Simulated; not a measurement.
# ErS2Pt, a composed functional: a self-consistent calculation at fixed positions

Program: an electronic-structure code (development build), plane waves with its own PAW datasets. The cell is a known structure type with other elements put in, at an estimated volume. It was generated, and needn't be a real material.

## Input

Lengths are in Å, energies in eV and positions fractional. Keys for the starting density, mixing and convergence are left out.

```yaml
crystal:
  lattice:
    - [1.859116, 3.220083, 0.0]
    - [-1.859116, 3.220083, 0.0]
    - [-1.859116, 1.073358, 7.032717]
  atoms:
    - { symbol: Er, position: [0.0, 0.0, 0.0] }
    - { symbol: S, position: [0.264, 0.472, 0.792] }
    - { symbol: S, position: [0.736, 0.528, 0.208] }
    - { symbol: Pt, position: [0.5, 0.0, 0.5] }
kpoints:
  mp_grid: { grid: [6, 6, 3], shift: [0.0, 0.0, 0.0] }
magnetization:
  spin_polarized: false
scf:
  occupations: { method: gaussian, width: 0.2842 }
  lower_state_search: "off"
hamiltonian:
  pseudopotentials: { kind: paw }
  xc: { exchange: b88, correlation: vwn5 }
basis:
  ecutwfc: 420
```

## Result

- Free energy: -26700.9962 eV per cell, -6675.2490 eV per atom (its zero depends on the PAW datasets)
- Energy extrapolated to zero smearing: -26700.6854 eV per cell
- Valence electrons: 52
- k-points at the start of the run: 34
- Spin: not polarised

Electrons near each atom are the smooth valence density's integral over a sphere (radii in Å: Er 1.40, S 1.32, Pt 1.40). The spheres may overlap, only waves up to 11 Å⁻¹ are summed, and the values aren't ionic charges.

| Atom | Electrons |
|---|---|
| Er 1 | 20.26 |
| S 2 | 5.43 |
| S 3 | 5.43 |
| Pt 4 | 16.51 |

Long-wave Fourier components of the smooth valence density, as its integral over the cell times exp(-iG·r), in electrons:

| h k l | d, Å | Re | Im |
|---|---|---|---|
| 0 0 1 | 7.033 | 6.41 | 0.00 |
| 0 0 2 | 3.516 | 22.6 | 0.00 |
| 0 1 1 | 3.183 | 3.13 | 0.00 |
| 1 0 0 | 3.183 | 3.13 | 0.00 |
| 1 1 0 | 3.183 | 3.13 | 0.00 |
| 0 1 0 | 3.080 | 20.4 | 0.00 |
| 1 0 -1 | 3.080 | 20.4 | 0.00 |
| 1 1 1 | 3.080 | 20.4 | 0.00 |
| 0 1 2 | 2.748 | 28.0 | 0.00 |
| 1 0 1 | 2.748 | 28.0 | 0.00 |
| 1 1 -1 | 2.748 | 28.0 | 0.00 |
| 1 0 -2 | 2.560 | 2.00 | 0.00 |
| 1 1 2 | 2.560 | 2.00 | 0.00 |
| 0 1 -1 | 2.560 | 2.00 | 0.00 |

This state isn't known to be the ground state.
